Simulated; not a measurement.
# La2Ta2Bi2, a composed functional: a self-consistent calculation at fixed positions

Program: an electronic-structure code (development build), plane waves with its own PAW datasets. The cell is a known structure type with other elements put in, at an estimated volume. It was generated, and needn't be a real material.

## Input

Lengths are in Å, energies in eV and positions fractional. Keys for the starting density, mixing and convergence are left out.

```yaml
crystal:
  lattice:
    - [4.759727, 0.0, 0.0]
    - [-2.379863, 4.122044, 0.0]
    - [0.0, 0.0, 8.277785]
  atoms:
    - { symbol: La, position: [0.0, 0.0, 0.0] }
    - { symbol: La, position: [0.0, 0.0, 0.5] }
    - { symbol: Ta, position: [0.3333, 0.6667, 0.25] }
    - { symbol: Ta, position: [0.6666, 0.3333, 0.75] }
    - { symbol: Bi, position: [0.3333, 0.6667, 0.75] }
    - { symbol: Bi, position: [0.6666, 0.3333, 0.25] }
kpoints:
  mp_grid: { grid: [5, 5, 2], shift: [0.0, 0.0, 0.5] }
magnetization:
  spin_polarized: false
scf:
  occupations: { method: fermi_dirac }
  lower_state_search: "off"
hamiltonian:
  pseudopotentials: { kind: paw }
  xc:
    exchange: { pbe: { weight: 1.0, kappa: 0.592, mu: 0.2756 } }
    correlation: lda
basis:
  ecutwfc: 420
```

## Result

- Free energy: -58031.1408 eV per cell, -9671.8568 eV per atom (its zero depends on the PAW datasets)
- Energy extrapolated to zero smearing: -58031.0139 eV per cell
- Valence electrons: 78
- k-points at the start of the run: 9
- Spin: not polarised

Electrons near each atom are the smooth valence density's integral over a sphere (radii in Å: La 1.40, Ta 1.40, Bi 1.40). The spheres may overlap, only waves up to 11 Å⁻¹ are summed, and the values aren't ionic charges.

| Atom | Electrons |
|---|---|
| La 1 | 8.34 |
| La 2 | 8.34 |
| Ta 3 | 11.27 |
| Ta 4 | 11.27 |
| Bi 5 | 13.23 |
| Bi 6 | 13.23 |

Long-wave Fourier components of the smooth valence density, as its integral over the cell times exp(-iG·r), in electrons:

| h k l | d, Å | Re | Im |
|---|---|---|---|
| 0 0 2 | 4.139 | -26.3 | 0.00 |
| 1 0 0 | 4.122 | -6.97 | -0.01 |
| 1 -1 0 | 4.122 | -6.97 | -0.01 |
| 0 1 0 | 4.122 | -6.95 | 0.00 |
| 1 -1 1 | 3.690 | -2.59 | 0.00 |
| 1 -1 -1 | 3.690 | 2.59 | 0.00 |
| 1 0 1 | 3.690 | 2.59 | 0.00 |
| 1 0 -1 | 3.690 | -2.59 | 0.00 |
| 0 1 1 | 3.690 | -2.59 | 0.00 |
| 0 1 -1 | 3.690 | 2.59 | 0.00 |
| 1 0 2 | 2.921 | 21.8 | 0.00 |
| 1 0 -2 | 2.921 | 21.8 | 0.00 |
| 1 -1 2 | 2.921 | 21.8 | 0.00 |
| 1 -1 -2 | 2.921 | 21.8 | 0.00 |

This state isn't known to be the ground state.
